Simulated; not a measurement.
# C2Eu2Pt, PBE: a self-consistent calculation at fixed positions

Program: an electronic-structure code (development build), plane waves with its own PAW datasets. The cell is a known structure type with other elements put in, then strained and with its atoms displaced. It was generated, and needn't be a real material.

## Input

Lengths are in Å, energies in eV and positions fractional. Keys for the starting density, mixing and convergence are left out.

```yaml
crystal:
  lattice:
    - [5.258044, 0.013002, -0.122337]
    - [-2.617762, 4.62046, 0.138993]
    - [-0.11363, 0.083469, 5.087884]
  atoms:
    - { symbol: C, position: [0.001777, 0.004265, 0.380638] }
    - { symbol: C, position: [0.99845, 0.000521, 0.623225] }
    - { symbol: Eu, position: [0.334308, 0.664562, 0.268327], spin: 7, spin_axis: [0.43512, 0.01607, 0.90023] }
    - { symbol: Eu, position: [0.665473, 0.336924, 0.729609], spin: 7, spin_axis: [0.45878, -0.01332, -0.88845] }
    - { symbol: Pt, position: [0.000154, 0.00269, 0.996415] }
kpoints:
  mp_grid: { grid: [4, 4, 4], shift: [0.0, 0.0, 0.5] }
magnetization:
  noncollinear: true
  spin_orbit: false
scf:
  occupations: { method: fermi_dirac }
hamiltonian:
  pseudopotentials: { kind: paw }
  xc: pbe
basis:
  ecutwfc: 420
```

## Result

- Free energy: -30558.4924 eV per cell, -6111.6985 eV per atom (its zero depends on the PAW datasets)
- Energy extrapolated to zero smearing: -30558.4150 eV per cell
- Valence electrons: 60
- k-points at the start of the run: 32
- Spin: spinor wavefunctions
- Total spin moment of the cell: about (15.0, 0.1, 0.2) μB

Electrons near each atom are the smooth valence density's integral over a sphere (radii in Å: C 1.06, Eu 1.40, Pt 1.40). The spheres may overlap, only waves up to 11 Å⁻¹ are summed, and the values aren't ionic charges. The spin moments are the program's own, under a smooth weight round each atom that overlaps its neighbours', so an atom can show some of a neighbour's spin and they needn't add up to the total.

| Atom | Electrons | Spin moment (x, y, z), μB |
|---|---|---|
| C 1 | 4.44 | 0.03, 0.00, 0.00 |
| C 2 | 4.49 | 0.03, 0.00, 0.00 |
| Eu 3 | 14.74 | 6.55, 0.02, 0.10 |
| Eu 4 | 14.74 | 6.55, 0.02, 0.08 |
| Pt 5 | 17.36 | 0.04, 0.00, 0.00 |

Long-wave Fourier components of the smooth valence density, as its integral over the cell times exp(-iG·r), in electrons:

| h k l | d, Å | Re | Im |
|---|---|---|---|
| 0 0 1 | 5.082 | 7.09 | 0.37 |
| 0 1 0 | 4.625 | 7.60 | -0.28 |
| 1 0 0 | 4.580 | 7.83 | -0.03 |
| 1 -1 0 | 4.557 | 8.54 | 0.26 |
| 1 -1 -1 | 3.491 | -9.44 | -0.16 |
| 0 1 1 | 3.479 | 28.2 | 0.21 |
| 1 0 -1 | 3.442 | 28.2 | -0.45 |
| 0 1 -1 | 3.365 | -8.62 | -0.27 |
| 1 0 1 | 3.364 | -8.84 | 0.19 |
| 1 -1 1 | 3.302 | 27.5 | 0.68 |
| 1 1 0 | 2.666 | 31.0 | -0.30 |
| 1 -2 0 | 2.652 | 30.8 | 0.60 |
| 2 -1 0 | 2.627 | 30.5 | 0.30 |
| 0 0 2 | 2.541 | -6.92 | 0.22 |

This state isn't known to be the ground state.
